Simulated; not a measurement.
# Ni2As8Ca2, PBE: a self-consistent calculation at fixed positions

Program: an electronic-structure code (development build), plane waves with its own PAW datasets. The cell is a known structure type with other elements put in, at an estimated volume. It was generated, and needn't be a real material.

## Input

Lengths are in Å, energies in eV and positions fractional. Keys for the starting density, mixing and convergence are left out.

```yaml
crystal:
  lattice:
    - [4.18117, 0.0, 0.0]
    - [2.090585, -7.861189, 0.0]
    - [0.0, 0.0, -6.929665]
  atoms:
    - { symbol: Ni, position: [0.776, 0.448, 0.75] }
    - { symbol: Ni, position: [0.224, 0.552, 0.25] }
    - { symbol: As, position: [0.927, 0.146, 0.75] }
    - { symbol: As, position: [0.073, 0.854, 0.25] }
    - { symbol: As, position: [0.5, 0.0, 0.0] }
    - { symbol: As, position: [0.5, 0.0, 0.5] }
    - { symbol: Ca, position: [0.118, 0.764, 0.75] }
    - { symbol: Ca, position: [0.882, 0.236, 0.25] }
    - { symbol: As, position: [0.3154, 0.3692, 0.953] }
    - { symbol: As, position: [0.6846, 0.6308, 0.453] }
    - { symbol: As, position: [0.6846, 0.6308, 0.047] }
    - { symbol: As, position: [0.3154, 0.3692, 0.547] }
kpoints:
  mp_grid: { grid: [5, 3, 3], shift: [0.0, 0.0, 0.0] }
magnetization:
  spin_polarized: false
scf:
  occupations: { method: fermi_dirac }
  lower_state_search: "off"
hamiltonian:
  pseudopotentials: { kind: paw }
  xc: pbe
basis:
  ecutwfc: 420
```

## Result

- Free energy: -54165.3925 eV per cell, -4513.7827 eV per atom (its zero depends on the PAW datasets)
- Energy extrapolated to zero smearing: -54165.3026 eV per cell
- Valence electrons: 176
- k-points at the start of the run: 16
- Spin: not polarised

Electrons near each atom are the smooth valence density's integral over a sphere (radii in Å: Ni 1.38, As 1.40, Ca 1.40). The spheres may overlap, only waves up to 11 Å⁻¹ are summed, and the values aren't ionic charges.

| Atom | Electrons |
|---|---|
| Ni 1 | 17.80 |
| Ni 2 | 17.80 |
| As 3 | 13.93 |
| As 4 | 13.93 |
| As 5 | 13.82 |
| As 6 | 13.82 |
| Ca 7 | 8.43 |
| Ca 8 | 8.43 |
| As 9 | 14.02 |
| As 10 | 14.02 |
| As 11 | 14.02 |
| As 12 | 14.02 |

Long-wave Fourier components of the smooth valence density, as its integral over the cell times exp(-iG·r), in electrons:

| h k l | d, Å | Re | Im |
|---|---|---|---|
| 0 1 0 | 7.861 | -24.1 | 0.00 |
| 0 1 1 | 5.198 | 26.2 | 0.00 |
| 0 1 -1 | 5.198 | -26.2 | 0.00 |
| 1 0 0 | 4.041 | -6.16 | 0.00 |
| 1 1 0 | 4.041 | -6.16 | 0.00 |
| 0 2 0 | 3.931 | 24.7 | 0.00 |
| 1 0 1 | 3.491 | -18.3 | 0.00 |
| 1 0 -1 | 3.491 | 18.3 | 0.00 |
| 1 1 1 | 3.491 | 18.3 | 0.00 |
| 1 1 -1 | 3.491 | -18.3 | 0.00 |
| 0 0 2 | 3.465 | -5.23 | 0.00 |
| 0 2 1 | 3.419 | -11.4 | 0.00 |
| 0 2 -1 | 3.419 | 11.4 | 0.00 |
| 1 2 0 | 3.268 | 2.34 | 0.00 |

This state isn't known to be the ground state.
